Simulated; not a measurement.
# FLi2, PBE: a self-consistent calculation at fixed positions

Program: an electronic-structure code (development build), plane waves with its own PAW datasets. The cell is a known structure type with other elements put in, at an estimated volume. It was generated, and needn't be a real material.

## Input

Lengths are in Å, energies in eV and positions fractional. Keys for the starting density, mixing and convergence are left out.

```yaml
crystal:
  lattice:
    - [1.896177, 1.09476, 2.780087]
    - [-1.896177, 1.09476, 2.780087]
    - [0.0, -2.18952, 2.780087]
  atoms:
    - { symbol: F, position: [0.0, 0.0, 0.0] }
    - { symbol: Li, position: [0.25, 0.25, 0.25] }
    - { symbol: Li, position: [0.75, 0.75, 0.75] }
kpoints:
  mp_grid: { grid: [6, 6, 6], shift: [0.0, 0.0, 0.0] }
magnetization:
  spin_polarized: false
scf:
  occupations: { method: fermi_dirac }
  lower_state_search: "off"
hamiltonian:
  pseudopotentials: { kind: paw }
  xc: pbe
basis:
  ecutwfc: 420
```

## Result

- Free energy: -1219.2531 eV per cell, -406.4177 eV per atom (its zero depends on the PAW datasets)
- Energy extrapolated to zero smearing: -1219.2342 eV per cell
- Valence electrons: 13
- k-points at the start of the run: 32
- Spin: not polarised

Electrons near each atom are the smooth valence density's integral over a sphere (radii in Å: F 0.96, Li 1.40). The spheres may overlap, only waves up to 11 Å⁻¹ are summed, and the values aren't ionic charges.

| Atom | Electrons |
|---|---|
| F 1 | 6.67 |
| Li 2 | 2.79 |
| Li 3 | 2.79 |

Long-wave Fourier components of the smooth valence density, as its integral over the cell times exp(-iG·r), in electrons:

| h k l | d, Å | Re | Im |
|---|---|---|---|
| 1 0 0 | 3.056 | 5.46 | 0.00 |
| 0 0 1 | 3.056 | 5.46 | 0.00 |
| 0 1 0 | 3.056 | 5.46 | 0.00 |
| 1 1 1 | 2.780 | 5.19 | 0.00 |
| 0 1 1 | 2.580 | 1.65 | 0.00 |
| 1 0 1 | 2.580 | 1.65 | 0.00 |
| 1 1 0 | 2.580 | 1.65 | 0.00 |
| 1 -1 0 | 1.896 | 6.64 | 0.00 |
| 0 1 -1 | 1.896 | 6.64 | 0.00 |
| 1 0 -1 | 1.896 | 6.64 | 0.00 |
| 1 1 2 | 1.760 | 6.15 | 0.00 |
| 2 1 1 | 1.760 | 6.15 | 0.00 |
| 1 2 1 | 1.760 | 6.15 | 0.00 |
| 1 -1 1 | 1.611 | 2.95 | 0.00 |

This state isn't known to be the ground state.
